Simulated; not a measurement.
# Ge2Er2Pt4, PBE: a self-consistent calculation at fixed positions

Program: an electronic-structure code (development build), plane waves with its own PAW datasets. The cell is a known structure type with other elements put in, then strained and with its atoms displaced. It was generated, and needn't be a real material.

## Input

Lengths are in Å, energies in eV and positions fractional. Keys for the starting density, mixing and convergence are left out.

```yaml
crystal:
  lattice:
    - [2.17302, 3.804382, -0.015862]
    - [-2.177845, 3.807168, -0.051302]
    - [0.070429, -0.077063, 8.525388]
  atoms:
    - { symbol: Ge, position: [0.000264, 0.00114, 0.998762] }
    - { symbol: Ge, position: [0.988742, 0.018677, 0.495577] }
    - { symbol: Er, position: [0.339498, 0.321369, 0.247668] }
    - { symbol: Er, position: [0.659153, 0.672333, 0.748599] }
    - { symbol: Pt, position: [0.342702, 0.312654, 0.589092] }
    - { symbol: Pt, position: [0.671771, 0.661534, 0.091762] }
    - { symbol: Pt, position: [0.310133, 0.329705, 0.911396] }
    - { symbol: Pt, position: [0.668754, 0.671266, 0.412375] }
kpoints:
  mp_grid: { grid: [5, 5, 2], shift: [0.0, 0.0, 0.5] }
magnetization:
  spin_polarized: false
scf:
  occupations: { method: fermi_dirac }
  lower_state_search: "off"
hamiltonian:
  pseudopotentials: { kind: paw }
  xc: pbe
basis:
  ecutwfc: 420
```

## Result

- Free energy: -82860.1013 eV per cell, -10357.5127 eV per atom (its zero depends on the PAW datasets)
- Energy extrapolated to zero smearing: -82859.4934 eV per cell
- Valence electrons: 144
- k-points at the start of the run: 25
- Spin: not polarised

Electrons near each atom are the smooth valence density's integral over a sphere (radii in Å: Ge 1.40, Er 1.40, Pt 1.40). The spheres may overlap, only waves up to 11 Å⁻¹ are summed, and the values aren't ionic charges.

| Atom | Electrons |
|---|---|
| Ge 1 | 13.11 |
| Ge 2 | 13.13 |
| Er 3 | 20.22 |
| Er 4 | 20.21 |
| Pt 5 | 17.18 |
| Pt 6 | 17.18 |
| Pt 7 | 17.19 |
| Pt 8 | 17.19 |

Long-wave Fourier components of the smooth valence density, as its integral over the cell times exp(-iG·r), in electrons:

| h k l | d, Å | Re | Im |
|---|---|---|---|
| 0 0 1 | 8.524 | -0.08 | -0.41 |
| 0 0 2 | 4.262 | 11.7 | -0.37 |
| 1 1 0 | 3.805 | -24.5 | -2.48 |
| 0 1 0 | 3.779 | -17.6 | -2.57 |
| 1 0 0 | 3.775 | -20.6 | 0.54 |
| 1 1 -1 | 3.498 | -6.04 | 0.61 |
| 0 1 -1 | 3.484 | 3.84 | 0.60 |
| 1 0 1 | 3.459 | -1.66 | -2.12 |
| 1 1 1 | 3.452 | 5.24 | -0.53 |
| 1 0 -1 | 3.445 | 5.89 | -2.11 |
| 0 1 1 | 3.425 | -6.74 | 1.01 |
| 1 1 -2 | 2.864 | 22.7 | -0.57 |
| 0 1 -2 | 2.860 | 23.6 | -2.07 |
| 0 0 3 | 2.841 | -0.93 | -0.52 |

This state isn't known to be the ground state.
